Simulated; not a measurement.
# O5AgSbBa2, Hartree-Fock: a self-consistent calculation at fixed positions

Program: an electronic-structure code (development build), plane waves with its own PAW datasets. The cell is a known structure type with other elements put in, at an estimated volume. It was generated, and needn't be a real material.

## Input

Lengths are in Å, energies in eV and positions fractional. Keys for the starting density, mixing and convergence are left out.

```yaml
crystal:
  lattice:
    - [3.860354, 0.0, 0.0]
    - [0.0, 3.860354, 0.0]
    - [0.0, 0.0, 9.565657]
  atoms:
    - { symbol: O, position: [0.5, 0.5, 0.0] }
    - { symbol: Ag, position: [0.0, 0.0, 0.5] }
    - { symbol: O, position: [0.5, 0.0, 0.5] }
    - { symbol: O, position: [0.0, 0.5, 0.5] }
    - { symbol: Sb, position: [0.0, 0.0, 0.0] }
    - { symbol: O, position: [0.0, 0.0, 0.3] }
    - { symbol: O, position: [0.0, 0.0, 0.7] }
    - { symbol: Ba, position: [0.5, 0.5, 0.308] }
    - { symbol: Ba, position: [0.5, 0.5, 0.692] }
kpoints:
  mp_grid: { grid: [3, 3, 1], shift: [0, 0, 0] }
magnetization:
  spin_polarized: false
scf:
  occupations: { method: fermi_dirac, width: 0.091 }
hamiltonian:
  pseudopotentials: { kind: paw }
  xc: hf
basis:
  ecutwfc: 420
```

## Result

The hybrid ran on the mesh above. Its free energy and density were then corrected to a 5×5×2 mesh, by adding the change that a PBE run showed between the two meshes.

- Free energy: -28508.5682 eV per cell, -3167.6187 eV per atom (its zero depends on the PAW datasets)
- Valence electrons: 84
- k-points at the start of the run: 3
- Spin: not polarised

Electrons near each atom are the smooth valence density's integral over a sphere (radii in Å: O 0.95, Ag 1.40, Sb 1.40, Ba 1.40). The spheres may overlap, only waves up to 11 Å⁻¹ are summed, and the values aren't ionic charges.

| Atom | Electrons |
|---|---|
| O 1 | 5.55 |
| Ag 2 | 19.47 |
| O 3 | 5.90 |
| O 4 | 5.90 |
| Sb 5 | 12.45 |
| O 6 | 5.77 |
| O 7 | 5.77 |
| Ba 8 | 7.40 |
| Ba 9 | 7.40 |

Long-wave Fourier components of the smooth valence density, as its integral over the cell times exp(-iG·r), in electrons:

| h k l | d, Å | Re | Im |
|---|---|---|---|
| 0 0 1 | 9.566 | -19.9 | 0.00 |
| 0 0 2 | 4.783 | 25.5 | 0.00 |
| 0 1 0 | 3.860 | 19.8 | 0.00 |
| 1 0 0 | 3.860 | 19.8 | 0.00 |
| 0 1 1 | 3.580 | -8.90 | 0.00 |
| 0 1 -1 | 3.580 | -8.90 | 0.00 |
| 1 0 1 | 3.580 | -8.90 | 0.00 |
| 1 0 -1 | 3.580 | -8.90 | 0.00 |
| 0 0 3 | 3.189 | 6.16 | 0.00 |
| 0 1 2 | 3.004 | 14.1 | 0.00 |
| 0 1 -2 | 3.004 | 14.1 | 0.00 |
| 1 0 2 | 3.004 | 14.1 | 0.00 |
| 1 0 -2 | 3.004 | 14.1 | 0.00 |
| 1 1 0 | 2.730 | 29.5 | 0.00 |

This state isn't known to be the ground state.
